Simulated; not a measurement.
# Zr8O16, r2SCAN +U: a self-consistent calculation at fixed positions

Program: an electronic-structure code (development build), plane waves with its own PAW datasets. The cell is a crystal's, with a point defect. It was generated, and needn't be a real material.

## Input

Lengths are in Å, energies in eV and positions fractional. Keys for the starting density, mixing and convergence are left out.

```yaml
crystal:
  lattice:
    - [0.0, 5.14479289, 5.14479289]
    - [5.14479289, 0.0, 5.14479289]
    - [5.14479289, 5.14479289, 0.0]
  atoms:
    - { symbol: Zr, position: [0.003903324, 0.003903324, 0.003903324] }
    - { symbol: Zr, position: [0.003903324, 0.003903324, 0.488290028] }
    - { symbol: Zr, position: [0.003903324, 0.488290028, 0.003903324] }
    - { symbol: Zr, position: [0.0, 0.5, 0.5] }
    - { symbol: Zr, position: [0.488290028, 0.003903324, 0.003903324] }
    - { symbol: Zr, position: [0.5, 0.0, 0.5] }
    - { symbol: Zr, position: [0.5, 0.5, 0.0] }
    - { symbol: Zr, position: [0.5, 0.5, 0.5] }
    - { symbol: O, position: [0.125, 0.125, 0.125] }
    - { symbol: O, position: [0.125, 0.125, 0.625] }
    - { symbol: O, position: [0.125, 0.625, 0.125] }
    - { symbol: O, position: [0.125, 0.625, 0.625] }
    - { symbol: O, position: [0.625, 0.125, 0.125] }
    - { symbol: O, position: [0.625, 0.125, 0.625] }
    - { symbol: O, position: [0.625, 0.625, 0.125] }
    - { symbol: O, position: [0.625, 0.625, 0.625] }
    - { symbol: O, position: [0.375, 0.375, 0.375] }
    - { symbol: O, position: [0.375, 0.375, 0.875] }
    - { symbol: O, position: [0.375, 0.875, 0.375] }
    - { symbol: O, position: [0.375, 0.875, 0.875] }
    - { symbol: O, position: [0.875, 0.375, 0.375] }
    - { symbol: O, position: [0.875, 0.375, 0.875] }
    - { symbol: O, position: [0.875, 0.875, 0.375] }
    - { symbol: O, position: [0.875, 0.875, 0.875], spin: 1.0 }
kpoints:
  mp_grid: { grid: [3, 3, 3], shift: [0.0, 0.0, 0.0] }
magnetization:
  spin_polarized: true
scf:
  occupations: { method: fermi_dirac, width: 0.0279 }
hamiltonian:
  pseudopotentials: { kind: paw }
  xc: r2scan
  hubbard:
    projectors: all-electron-ortho-atomic
    sites: [{ species: O, l: p, u_eff: 7.8 }]
basis:
  ecutwfc: 500
total_charge: 1
```

## Result

- Free energy: -42667.1880 eV per cell, -1777.7995 eV per atom (its zero depends on the PAW datasets)
- Energy extrapolated to zero smearing: -42667.1880 eV per cell
- Valence electrons: 191
- k-points at the start of the run: 14 (the crystal's symmetry wasn't imposed)
- Spin: collinear
- Total spin moment of the cell: about 1.0 μB

Electrons near each atom are the smooth valence density's integral over a sphere (radii in Å: Zr 1.40, O 0.95). The spheres may overlap, only waves up to 11 Å⁻¹ are summed, and the values aren't ionic charges. The spin moments are the program's own, from other spheres that don't overlap.

| Atom | Electrons | Spin moment, μB |
|---|---|---|
| Zr 1 | 9.79 | 0.00 |
| Zr 2 | 9.79 | 0.00 |
| Zr 3 | 9.79 | 0.00 |
| Zr 4 | 9.77 | 0.00 |
| Zr 5 | 9.79 | 0.00 |
| Zr 6 | 9.77 | 0.00 |
| Zr 7 | 9.77 | 0.00 |
| Zr 8 | 9.77 | 0.00 |
| O 9 | 5.96 | 0.02 |
| O 10 | 5.90 | 0.00 |
| O 11 | 5.89 | 0.06 |
| O 12 | 5.90 | 0.00 |
| O 13 | 5.90 | 0.00 |
| O 14 | 5.89 | 0.06 |
| O 15 | 5.90 | 0.00 |
| O 16 | 5.91 | 0.00 |
| O 17 | 5.91 | 0.01 |
| O 18 | 5.92 | 0.00 |
| O 19 | 5.91 | 0.00 |
| O 20 | 5.92 | 0.00 |
| O 21 | 5.92 | 0.00 |
| O 22 | 5.91 | 0.00 |
| O 23 | 5.92 | 0.00 |
| O 24 | 5.61 | 0.83 |

Long-wave Fourier components of the smooth valence density, as its integral over the cell times exp(-iG·r), in electrons:

| h k l | d, Å | Re | Im |
|---|---|---|---|
| 0 0 1 | 5.941 | -0.20 | -1.49 |
| 0 1 0 | 5.941 | -0.20 | -1.49 |
| 1 0 0 | 5.941 | -0.20 | -1.49 |
| 1 1 1 | 5.941 | 0.20 | -1.49 |
| 0 1 1 | 5.145 | 0.00 | -1.96 |
| 1 0 1 | 5.145 | 0.00 | -1.83 |
| 1 1 0 | 5.145 | 0.00 | -1.96 |
| 0 1 -1 | 3.638 | -0.20 | 0.00 |
| 1 0 -1 | 3.638 | -0.34 | 0.00 |
| 1 1 2 | 3.638 | 0.20 | 0.00 |
| 1 2 1 | 3.638 | 0.34 | 0.00 |
| 1 -1 0 | 3.638 | -0.20 | 0.00 |
| 2 1 1 | 3.638 | 0.20 | 0.00 |
| 0 1 2 | 3.102 | 0.17 | -0.49 |

This state isn't known to be the ground state.
